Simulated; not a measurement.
# Y2O4Cu2, r2SCAN: a self-consistent calculation at fixed positions

Program: an electronic-structure code (development build), plane waves with its own PAW datasets. The cell is strained, with displaced atoms. It was generated, and needn't be a real material.

## Input

Lengths are in Å, energies in eV and positions fractional. Keys for the starting density, mixing and convergence are left out.

```yaml
crystal:
  lattice:
    - [1.688916, 3.062325, -0.024209]
    - [-1.840223, 3.149682, -0.030296]
    - [0.019615, -0.101403, 10.972824]
  atoms:
    - { symbol: "Y", position: [0.04828, 0.003334, 0.00499] }
    - { symbol: "Y", position: [0.960033, 0.054748, 0.513124] }
    - { symbol: O, position: [0.329301, 0.332949, 0.100865] }
    - { symbol: O, position: [0.676374, 0.695186, 0.584513] }
    - { symbol: O, position: [0.337924, 0.33851, 0.408295] }
    - { symbol: O, position: [0.698436, 0.693766, 0.913361] }
    - { symbol: Cu, position: [0.349123, 0.338536, 0.266211] }
    - { symbol: Cu, position: [0.630278, 0.636071, 0.746256] }
kpoints:
  mp_grid: { grid: [6, 6, 2], shift: [0.5, 0.0, 0.5] }
magnetization:
  spin_polarized: false
scf:
  occupations: { method: fermi_dirac, width: 0.0687 }
  lower_state_search: "off"
hamiltonian:
  pseudopotentials: { kind: paw }
  xc: r2scan
basis:
  ecutwfc: 500
```

## Result

- Free energy: -23265.0996 eV per cell, -2908.1374 eV per atom (its zero depends on the PAW datasets)
- Energy extrapolated to zero smearing: -23265.0996 eV per cell
- Valence electrons: 84
- k-points at the start of the run: 36
- Spin: not polarised

Electrons near each atom are the smooth valence density's integral over a sphere (radii in Å: Y 1.40, O 0.95, Cu 1.40). The spheres may overlap, only waves up to 11 Å⁻¹ are summed, and the values aren't ionic charges.

| Atom | Electrons |
|---|---|
| Y 1 | 8.99 |
| Y 2 | 9.09 |
| O 3 | 5.78 |
| O 4 | 5.84 |
| O 5 | 5.98 |
| O 6 | 5.77 |
| Cu 7 | 20.02 |
| Cu 8 | 18.99 |

Long-wave Fourier components of the smooth valence density, as the integral over the cell of the density times exp(-iG·r), in electrons:

| h k l | d, Å | Re | Im |
|---|---|---|---|
| 0 0 1 | 10.972 | -2.52 | -0.13 |
| 0 0 2 | 5.486 | -8.40 | 0.67 |
| 0 0 3 | 3.657 | 4.95 | 0.61 |
| 0 1 0 | 3.132 | -14.9 | -2.60 |
| 1 1 0 | 3.103 | -7.96 | -1.43 |
| 0 1 -1 | 3.021 | 33.5 | 3.29 |
| 1 0 0 | 3.003 | -16.4 | -0.91 |
| 0 1 1 | 3.003 | -30.4 | 2.06 |
| 1 1 -1 | 3.000 | -35.6 | -5.48 |
| 1 1 1 | 2.972 | 35.1 | 1.30 |
| 1 0 -1 | 2.901 | 32.5 | -1.22 |
| 1 0 1 | 2.892 | -28.9 | -2.07 |
| 0 0 4 | 2.743 | 25.1 | -5.79 |
| 0 1 -2 | 2.734 | 20.1 | 2.75 |

This state isn't known to be the ground state.
